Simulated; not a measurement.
# CaSnB2O6, PBE: a self-consistent calculation at fixed positions

Program: an electronic-structure code (development build), plane waves with its own PAW datasets. The cell is a slab in vacuum. It was generated, and needn't be a real material.

## Input

Lengths are in Å, energies in eV and positions fractional. Keys for the starting density, mixing and convergence are left out.

```yaml
crystal:
  lattice:
    - [4.898453, 0.0, 0.0]
    - [-0.101548, -6.086876, 0.0]
    - [0.0, 0.0, 19.8795142]
  atoms:
    - { symbol: Ca, position: [0.446464, 0.308218, 0.57242416] }
    - { symbol: Sn, position: [0.954665, 0.796277, 0.56377698] }
    - { symbol: B, position: [0.460615, 0.84212, 0.48260269] }
    - { symbol: B, position: [0.961559, 0.401077, 0.47836105] }
    - { symbol: O, position: [0.554684, 0.782956, 0.42757584] }
    - { symbol: O, position: [0.589075, 0.954704, 0.52974008] }
    - { symbol: O, position: [0.154363, 0.871825, 0.49757115] }
    - { symbol: O, position: [0.792489, 0.511457, 0.52535348] }
    - { symbol: O, position: [0.756439, 0.308111, 0.43059111] }
    - { symbol: O, position: [0.236216, 0.396436, 0.47097977] }
kpoints:
  mp_grid: { grid: [4, 3, 1], shift: [0.5, 0.0, 0.0] }
magnetization:
  spin_polarized: false
scf:
  occupations: { method: fermi_dirac, width: 0.1019 }
  lower_state_search: "off"
hamiltonian:
  pseudopotentials: { kind: paw }
  xc: pbe
efield:
  axis: 3
  dipole_correction: true
  amplitude: -0.155
basis:
  ecutwfc: 420
```

## Result

- Free energy: -11554.0491 eV per cell, -1155.4049 eV per atom (its zero depends on the PAW datasets)
- Energy extrapolated to zero smearing: -11553.8977 eV per cell
- Valence electrons: 66
- k-points at the start of the run: 6
- Spin: not polarised

Electrons near each atom are the smooth valence density's integral over a sphere (radii in Å: Ca 1.40, Sn 1.40, B 1.15, O 0.95). The spheres may overlap, only waves up to 11 Å⁻¹ are summed, and the values aren't ionic charges.

| Atom | Electrons |
|---|---|
| Ca 1 | 8.42 |
| Sn 2 | 13.11 |
| B 3 | 5.68 |
| B 4 | 4.84 |
| O 5 | 5.74 |
| O 6 | 5.90 |
| O 7 | 5.93 |
| O 8 | 5.83 |
| O 9 | 5.42 |
| O 10 | 5.73 |

Long-wave Fourier components of the smooth valence density, as its integral over the cell times exp(-iG·r), in electrons:

| h k l | d, Å | Re | Im |
|---|---|---|---|
| 0 0 1 | 19.880 | -61.6 | 4.45 |
| 0 0 2 | 9.940 | 49.8 | -7.67 |
| 0 0 3 | 6.627 | -33.6 | 9.11 |
| 0 1 0 | 6.087 | -1.64 | 7.44 |
| 0 1 1 | 5.820 | -0.44 | -5.63 |
| 0 1 -1 | 5.820 | 3.46 | -8.51 |
| 0 1 2 | 5.191 | 2.51 | 3.41 |
| 0 1 -2 | 5.191 | -4.76 | 8.79 |
| 0 0 4 | 4.970 | 16.9 | -8.94 |
| 1 0 0 | 4.898 | -1.06 | 6.05 |
| 1 0 1 | 4.756 | 1.19 | -2.78 |
| 1 0 -1 | 4.756 | 0.24 | -7.76 |
| 0 1 3 | 4.483 | -4.39 | -1.21 |
| 0 1 -3 | 4.483 | 5.48 | -8.47 |

This state isn't known to be the ground state.
